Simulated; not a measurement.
# Hg2Lu2, revPBE: a self-consistent calculation at fixed positions

Program: an electronic-structure code (development build), plane waves with its own PAW datasets. The cell is strained, with displaced atoms. It was generated, and needn't be a real material.

## Input

Lengths are in Å, energies in eV and positions fractional. Keys for the starting density, mixing and convergence are left out.

```yaml
crystal:
  lattice:
    - [7.037823, 0.082451, -0.096897]
    - [0.041226, 3.462896, -0.02759]
    - [-0.048449, -0.02759, 3.511433]
  atoms:
    - { symbol: Hg, position: [0.003432, 0.98721, 0.973227] }
    - { symbol: Hg, position: [0.499451, 0.998622, 0.991504] }
    - { symbol: Lu, position: [0.27744, 0.449178, 0.546658] }
    - { symbol: Lu, position: [0.756315, 0.484792, 0.49641] }
kpoints:
  mp_grid: { grid: [3, 5, 5], shift: [0.5, 0.5, 0.0] }
magnetization:
  spin_polarized: false
scf:
  occupations: { method: fermi_dirac }
  lower_state_search: "off"
hamiltonian:
  pseudopotentials: { kind: paw }
  xc: revpbe
basis:
  ecutwfc: 420
```

## Result

- Free energy: -57130.8079 eV per cell, -14282.7020 eV per atom (its zero depends on the PAW datasets)
- Energy extrapolated to zero smearing: -57130.7596 eV per cell
- Valence electrons: 90
- k-points at the start of the run: 38
- Spin: not polarised

Electrons near each atom are the smooth valence density's integral over a sphere (radii in Å: Hg 1.40, Lu 1.40). The spheres may overlap, only waves up to 11 Å⁻¹ are summed, and the values aren't ionic charges.

| Atom | Electrons |
|---|---|
| Hg 1 | 18.79 |
| Hg 2 | 18.90 |
| Lu 3 | 22.99 |
| Lu 4 | 22.92 |

Long-wave Fourier components of the smooth valence density, as its integral over the cell times exp(-iG·r), in electrons:

| h k l | d, Å | Re | Im |
|---|---|---|---|
| 1 0 0 | 7.034 | -3.03 | -0.14 |
| 2 0 0 | 3.517 | -8.03 | 7.32 |
| 0 0 1 | 3.510 | -8.58 | 8.12 |
| 0 1 0 | 3.462 | -8.21 | -6.37 |
| 1 0 -1 | 3.176 | -3.45 | -1.91 |
| 1 1 0 | 3.135 | -1.61 | 0.46 |
| 1 0 1 | 3.107 | 7.47 | -0.71 |
| 1 -1 0 | 3.078 | 5.82 | -3.15 |
| 2 0 -1 | 2.519 | 51.2 | -5.04 |
| 2 1 0 | 2.497 | 51.2 | 0.41 |
| 0 1 -1 | 2.484 | 48.1 | 8.41 |
| 2 0 1 | 2.451 | 47.3 | -7.87 |
| 0 1 1 | 2.446 | 49.8 | 5.29 |
| 2 -1 0 | 2.439 | 46.6 | -13.0 |

This state isn't known to be the ground state.
